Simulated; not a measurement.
# Cu2Tm2Ge2, PBE: a self-consistent calculation at fixed positions

Program: an electronic-structure code (development build), plane waves with its own PAW datasets. The cell is a known structure type with other elements put in, then strained and with its atoms displaced. It was generated, and needn't be a real material.

## Input

Lengths are in Å, energies in eV and positions fractional. Keys for the starting density, mixing and convergence are left out.

```yaml
crystal:
  lattice:
    - [2.136647, 3.759136, -0.030184]
    - [-2.08167, 3.727395, -0.020597]
    - [-0.016016, -0.048977, 7.282759]
  atoms:
    - { symbol: Cu, position: [0.323513, 0.347206, 0.708209] }
    - { symbol: Cu, position: [0.636043, 0.672237, 0.20954] }
    - { symbol: Tm, position: [0.020417, 0.00208, 0.00666] }
    - { symbol: Tm, position: [0.990751, 0.983932, 0.49708] }
    - { symbol: Ge, position: [0.361028, 0.337151, 0.279601] }
    - { symbol: Ge, position: [0.661266, 0.667999, 0.762016] }
kpoints:
  mp_grid: { grid: [5, 5, 3], shift: [0.0, 0.5, 0.0] }
magnetization:
  spin_polarized: false
scf:
  occupations: { method: fermi_dirac }
  lower_state_search: "off"
hamiltonian:
  pseudopotentials: { kind: paw }
  xc: pbe
basis:
  ecutwfc: 420
```

## Result

- Free energy: -47666.1328 eV per cell, -7944.3555 eV per atom (its zero depends on the PAW datasets)
- Energy extrapolated to zero smearing: -47665.7289 eV per cell
- Valence electrons: 112
- k-points at the start of the run: 38
- Spin: not polarised

Electrons near each atom are the smooth valence density's integral over a sphere (radii in Å: Cu 1.40, Tm 1.40, Ge 1.40). The spheres may overlap, only waves up to 11 Å⁻¹ are summed, and the values aren't ionic charges.

| Atom | Electrons |
|---|---|
| Cu 1 | 18.66 |
| Cu 2 | 18.69 |
| Tm 3 | 20.89 |
| Tm 4 | 20.92 |
| Ge 5 | 13.14 |
| Ge 6 | 13.10 |

Long-wave Fourier components of the smooth valence density, as the integral over the cell of the density times exp(-iG·r), in electrons:

| h k l | d, Å | Re | Im |
|---|---|---|---|
| 0 0 1 | 7.282 | -1.59 | -1.13 |
| 1 1 0 | 3.743 | 12.9 | 0.19 |
| 1 0 0 | 3.698 | 4.74 | -2.58 |
| 0 1 0 | 3.652 | 7.42 | 2.72 |
| 0 0 2 | 3.641 | -13.2 | -10.9 |
| 1 1 -1 | 3.347 | 8.94 | -10.2 |
| 1 0 -1 | 3.311 | -7.84 | 2.26 |
| 1 1 1 | 3.311 | -7.37 | -18.9 |
| 1 0 1 | 3.284 | 7.69 | 8.61 |
| 0 1 -1 | 3.268 | -6.39 | 9.29 |
| 0 1 1 | 3.260 | 8.67 | 4.69 |
| 1 1 -2 | 2.628 | 47.7 | -2.38 |
| 1 0 -2 | 2.608 | 51.5 | -4.42 |
| 1 1 2 | 2.592 | 42.6 | 4.12 |

This state isn't known to be the ground state. Spin polarisation was switched off, and a magnetic state may lie much lower.
